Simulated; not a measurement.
# GdHg, a composed functional: a self-consistent calculation at fixed positions

Program: an electronic-structure code (development build), plane waves with its own PAW datasets. The cell matches entry 1523855 of the Crystallography Open Database, at 1.044 times its volume per atom.

## Input

Lengths are in Å, energies in eV and positions fractional. Keys for the starting density, mixing and convergence are left out.

```yaml
crystal:
  lattice:
    - [3.772512, 0.0, 0.0]
    - [0.0, 3.772512, 0.0]
    - [0.0, 0.0, 3.772512]
  atoms:
    - { symbol: Gd, position: [0.0, 0.0, 0.0] }
    - { symbol: Hg, position: [0.5, 0.5, 0.5] }
kpoints:
  mp_grid: { grid: [5, 5, 5], shift: [0.5, 0.5, 0.5] }
magnetization:
  spin_polarized: false
scf:
  occupations: { method: fermi_dirac }
hamiltonian:
  pseudopotentials: { kind: paw }
  xc: { exchange: r2scan, correlation: pbe }
basis:
  ecutwfc: 500
```

## Result

- Free energy: -23164.3406 eV per cell, -11582.1703 eV per atom (its zero depends on the PAW datasets)
- Energy extrapolated to zero smearing: -23164.2794 eV per cell
- Valence electrons: 38
- k-points at the start of the run: 63 (the crystal's symmetry wasn't imposed)
- Spin: not polarised

Electrons near each atom are the smooth valence density's integral over a sphere (radii in Å: Gd 1.40, Hg 1.40). The spheres may overlap, only waves up to 11 Å⁻¹ are summed, and the values aren't ionic charges.

| Atom | Electrons |
|---|---|
| Gd 1 | 15.81 |
| Hg 2 | 18.68 |

Long-wave Fourier components of the smooth valence density, as its integral over the cell times exp(-iG·r), in electrons:

| h k l | d, Å | Re | Im |
|---|---|---|---|
| 0 0 1 | 3.772 | -2.31 | 0.00 |
| 0 1 0 | 3.772 | -2.31 | 0.00 |
| 1 0 0 | 3.772 | -2.31 | 0.00 |
| 0 1 1 | 2.668 | 20.7 | 0.00 |
| 0 1 -1 | 2.668 | 20.7 | 0.00 |
| 1 0 1 | 2.668 | 20.7 | 0.00 |
| 1 0 -1 | 2.668 | 20.7 | 0.00 |
| 1 1 0 | 2.668 | 20.7 | 0.00 |
| 1 -1 0 | 2.668 | 20.7 | 0.00 |
| 1 1 1 | 2.178 | -1.11 | 0.00 |
| 1 1 -1 | 2.178 | -1.11 | 0.00 |
| 1 -1 1 | 2.178 | -1.10 | 0.00 |
| 1 -1 -1 | 2.178 | -1.11 | 0.00 |
| 0 0 2 | 1.886 | 13.1 | 0.00 |

This state isn't known to be the ground state.
